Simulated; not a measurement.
# Zn2O2CaAs2, PBE: a self-consistent calculation at fixed positions

Program: an electronic-structure code (development build), plane waves with its own PAW datasets. The cell is a known structure type with other elements put in, at an estimated volume. It was generated, and needn't be a real material.

## Input

Lengths are in Å, energies in eV and positions fractional. Keys for the starting density, mixing and convergence are left out.

```yaml
crystal:
  lattice:
    - [2.644408, 4.580247, 0.0]
    - [-2.644408, 4.580247, 0.0]
    - [0.0, 0.0, 7.831123]
  atoms:
    - { symbol: Zn, position: [0.6667, 0.6666, 0.7] }
    - { symbol: Zn, position: [0.3333, 0.3334, 0.3] }
    - { symbol: O, position: [0.6667, 0.6666, 0.45] }
    - { symbol: O, position: [0.3333, 0.3334, 0.55] }
    - { symbol: Ca, position: [0.0, 0.0, 0.0] }
    - { symbol: As, position: [0.6667, 0.6666, 0.25] }
    - { symbol: As, position: [0.3333, 0.3334, 0.75] }
kpoints:
  mp_grid: { grid: [4, 4, 3], shift: [0.0, 0.0, 0.5] }
magnetization:
  spin_polarized: false
scf:
  occupations: { method: fermi_dirac, width: 0.0548 }
  lower_state_search: "off"
hamiltonian:
  pseudopotentials: { kind: paw }
  xc: pbe
basis:
  ecutwfc: 420
```

## Result

- Free energy: -19298.4427 eV per cell, -2756.9204 eV per atom (its zero depends on the PAW datasets)
- Energy extrapolated to zero smearing: -19298.4248 eV per cell
- Valence electrons: 76
- k-points at the start of the run: 17
- Spin: not polarised

Electrons near each atom are the smooth valence density's integral over a sphere (radii in Å: Zn 1.40, O 0.95, Ca 1.40, As 1.40). The spheres may overlap, only waves up to 11 Å⁻¹ are summed, and the values aren't ionic charges.

| Atom | Electrons |
|---|---|
| Zn 1 | 11.00 |
| Zn 2 | 11.00 |
| O 3 | 5.92 |
| O 4 | 5.92 |
| Ca 5 | 8.24 |
| As 6 | 14.97 |
| As 7 | 14.97 |

Long-wave Fourier components of the smooth valence density, as its integral over the cell times exp(-iG·r), in electrons:

| h k l | d, Å | Re | Im |
|---|---|---|---|
| 0 0 1 | 7.831 | -9.11 | 0.00 |
| 0 1 0 | 4.580 | -20.5 | 0.00 |
| 1 0 0 | 4.580 | -20.5 | 0.00 |
| 1 1 0 | 4.580 | -20.5 | 0.00 |
| 0 1 1 | 3.954 | 21.4 | 0.00 |
| 0 1 -1 | 3.954 | 7.32 | 0.00 |
| 1 0 1 | 3.954 | 21.4 | 0.00 |
| 1 0 -1 | 3.954 | 7.31 | 0.00 |
| 1 1 1 | 3.954 | 7.31 | 0.00 |
| 1 1 -1 | 3.954 | 21.4 | 0.00 |
| 0 0 2 | 3.916 | -23.7 | 0.00 |
| 0 1 2 | 2.976 | 22.6 | 0.00 |
| 0 1 -2 | 2.976 | 14.7 | 0.00 |
| 1 0 2 | 2.976 | 22.6 | 0.00 |

This state isn't known to be the ground state.
